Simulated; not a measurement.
# Cs2YCl6NaBr, PBE: a self-consistent calculation at fixed positions

Program: an electronic-structure code (development build), plane waves with its own PAW datasets. The cell is a crystal's, with a point defect. It was generated, and needn't be a real material.

## Input

Lengths are in Å, energies in eV and positions fractional. Keys for the starting density, mixing and convergence are left out.

```yaml
crystal:
  lattice:
    - [0.011661, 5.354681, 5.366459]
    - [5.35014, 0.018299, 5.359821]
    - [5.358334, 5.356237, 0.010105]
  atoms:
    - { symbol: Cs, position: [0.258656, 0.247089, 0.25045] }
    - { symbol: Cs, position: [0.747639, 0.754342, 0.745874] }
    - { symbol: "Y", position: [0.985765, 0.000635, 0.012484] }
    - { symbol: Cl, position: [0.753468, 0.242781, 0.237068] }
    - { symbol: Cl, position: [0.235854, 0.762749, 0.240957] }
    - { symbol: Cl, position: [0.240718, 0.755999, 0.753308] }
    - { symbol: Cl, position: [0.749837, 0.237798, 0.764957] }
    - { symbol: Cl, position: [0.249517, 0.242671, 0.749964] }
    - { symbol: Cl, position: [0.762685, 0.756484, 0.253238] }
    - { symbol: Na, position: [0.499226, 0.505577, 0.506555] }
    - { symbol: Br, position: [0.985073, 0.669645, 0.315122] }
kpoints:
  mp_grid: { grid: [3, 3, 3], shift: [0.0, 0.5, 0.0] }
magnetization:
  spin_polarized: false
scf:
  occupations: { method: fermi_dirac }
  lower_state_search: "off"
hamiltonian:
  pseudopotentials: { kind: paw }
  xc: pbe
basis:
  ecutwfc: 420
```

## Result

- Free energy: -25943.4995 eV per cell, -2358.5000 eV per atom (its zero depends on the PAW datasets)
- Energy extrapolated to zero smearing: -25943.4150 eV per cell
- Valence electrons: 87
- k-points at the start of the run: 14
- Spin: not polarised

Electrons near each atom are the smooth valence density's integral over a sphere (radii in Å: Cs 1.40, Y 1.40, Cl 1.28, Na 1.40, Br 1.40). The spheres may overlap, only waves up to 11 Å⁻¹ are summed, and the values aren't ionic charges.

| Atom | Electrons |
|---|---|
| Cs 1 | 6.72 |
| Cs 2 | 6.70 |
| Y 3 | 9.32 |
| Cl 4 | 6.28 |
| Cl 5 | 6.54 |
| Cl 6 | 6.25 |
| Cl 7 | 6.26 |
| Cl 8 | 6.24 |
| Cl 9 | 7.10 |
| Na 10 | 8.29 |
| Br 11 | 7.84 |

Long-wave Fourier components of the smooth valence density, as its integral over the cell times exp(-iG·r), in electrons:

| h k l | d, Å | Re | Im |
|---|---|---|---|
| 1 1 1 | 6.194 | 8.87 | 1.57 |
| 0 0 1 | 6.179 | -0.24 | -5.19 |
| 1 0 0 | 6.176 | 7.31 | 1.13 |
| 0 1 0 | 6.166 | 0.38 | 4.86 |
| 1 1 0 | 5.358 | 12.7 | 6.24 |
| 0 1 1 | 5.348 | 20.4 | -1.59 |
| 1 0 1 | 5.346 | 13.9 | -5.30 |
| 2 1 1 | 3.791 | 17.5 | 1.79 |
| 1 1 2 | 3.788 | 12.4 | -6.45 |
| 1 2 1 | 3.787 | 11.0 | 2.20 |
| 1 0 -1 | 3.784 | 11.4 | 5.60 |
| 0 1 -1 | 3.779 | 11.1 | -3.10 |
| 1 -1 0 | 3.774 | 11.7 | -3.73 |
| 2 2 1 | 3.234 | -4.54 | 3.89 |

This state isn't known to be the ground state.
